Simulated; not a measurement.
# Fe4C4O12, PBE +U: a self-consistent calculation at fixed positions

Program: an electronic-structure code (development build), plane waves with its own PAW datasets. The cell is a known structure type with other elements put in, at an estimated volume. It was generated, and needn't be a real material.

## Input

Lengths are in Å, energies in eV and positions fractional. Keys for the starting density, mixing and convergence are left out.

```yaml
crystal:
  lattice:
    - [9.21029733, 0.0, 0.0]
    - [-2.30257433, 3.98818094, 0.0]
    - [-2.30257433, 1.32939398, 4.38463418]
  atoms:
    - { symbol: Fe, position: [0.18194, 0.63612, 0.09164] }
    - { symbol: Fe, position: [0.68194, 0.63612, 0.09164] }
    - { symbol: Fe, position: [0.31806, 0.36388, 0.90836] }
    - { symbol: Fe, position: [0.81806, 0.36388, 0.90836] }
    - { symbol: C, position: [0.078435, 0.84313, 0.47061] }
    - { symbol: C, position: [0.578435, 0.84313, 0.47061] }
    - { symbol: C, position: [0.421565, 0.15687, 0.52939] }
    - { symbol: C, position: [0.921565, 0.15687, 0.52939] }
    - { symbol: O, position: [0.27995, 0.796, 0.7221] }
    - { symbol: O, position: [0.77995, 0.796, 0.7221] }
    - { symbol: O, position: [0.102, 0.0418, 0.7221] }
    - { symbol: O, position: [0.602, 0.0418, 0.7221] }
    - { symbol: O, position: [0.4791, 0.4401, 0.7221] }
    - { symbol: O, position: [0.9791, 0.4401, 0.7221] }
    - { symbol: O, position: [0.22005, 0.204, 0.2779] }
    - { symbol: O, position: [0.72005, 0.204, 0.2779] }
    - { symbol: O, position: [0.398, 0.9582, 0.2779] }
    - { symbol: O, position: [0.898, 0.9582, 0.2779] }
    - { symbol: O, position: [0.0209, 0.5599, 0.2779] }
    - { symbol: O, position: [0.5209, 0.5599, 0.2779] }
kpoints:
  mp_grid: { grid: [3, 5, 4], shift: [0.0, 0.5, 0.5] }
magnetization:
  spin_polarized: true
scf:
  occupations: { method: fermi_dirac }
hamiltonian:
  pseudopotentials: { kind: paw }
  xc: pbe
  hubbard:
    projectors: all-electron-ortho-atomic
    sites: [{ species: Fe, l: d, u_eff: 1.06 }]
basis:
  ecutwfc: 420
```

## Result

- Free energy: -25700.9003 eV per cell, -1285.0450 eV per atom (its zero depends on the PAW datasets)
- Energy extrapolated to zero smearing: -25700.8061 eV per cell
- Valence electrons: 152
- k-points at the start of the run: 30 (the crystal's symmetry wasn't imposed)
- Spin: collinear
- Total spin moment of the cell: about -16.0 μB

Electrons near each atom are the smooth valence density's integral over a sphere (radii in Å: Fe 1.40, C 1.06, O 0.95). The spheres may overlap, only waves up to 11 Å⁻¹ are summed, and the values aren't ionic charges. The spin moments are the program's own, from other spheres that don't overlap.

| Atom | Electrons | Spin moment, μB |
|---|---|---|
| Fe 1 | 16.14 | -3.26 |
| Fe 2 | 16.14 | -3.26 |
| Fe 3 | 16.14 | -3.26 |
| Fe 4 | 16.14 | -3.26 |
| C 5 | 3.60 | 0.01 |
| C 6 | 3.60 | 0.01 |
| C 7 | 3.60 | 0.01 |
| C 8 | 3.60 | 0.01 |
| O 9 | 5.70 | -0.11 |
| O 10 | 5.70 | -0.11 |
| O 11 | 5.70 | -0.11 |
| O 12 | 5.70 | -0.11 |
| O 13 | 5.70 | -0.11 |
| O 14 | 5.70 | -0.11 |
| O 15 | 5.70 | -0.11 |
| O 16 | 5.70 | -0.11 |
| O 17 | 5.70 | -0.11 |
| O 18 | 5.70 | -0.11 |
| O 19 | 5.70 | -0.11 |
| O 20 | 5.70 | -0.11 |

Long-wave Fourier components of the smooth valence density, as its integral over the cell times exp(-iG·r), in electrons:

| h k l | d, Å | Re | Im |
|---|---|---|---|
| 0 0 1 | 4.385 | 22.7 | 0.00 |
| 0 1 0 | 3.817 | -21.3 | 0.00 |
| 2 0 0 | 3.817 | -21.3 | 0.00 |
| 2 -1 -1 | 3.817 | -21.3 | 0.00 |
| 0 1 1 | 3.410 | -17.4 | 0.00 |
| 2 0 -1 | 3.410 | -17.4 | 0.00 |
| 2 -1 0 | 3.410 | -17.4 | 0.00 |
| 0 1 -1 | 2.537 | -39.4 | 0.00 |
| 2 0 1 | 2.537 | -39.4 | 0.00 |
| 2 -1 -2 | 2.537 | -39.4 | 0.00 |
| 2 1 0 | 2.303 | 23.5 | 0.00 |
| 2 -2 -1 | 2.303 | 23.6 | 0.00 |
| 4 -1 -1 | 2.303 | 23.6 | 0.00 |
| 0 1 2 | 2.196 | 14.1 | 0.00 |

This state isn't known to be the ground state.
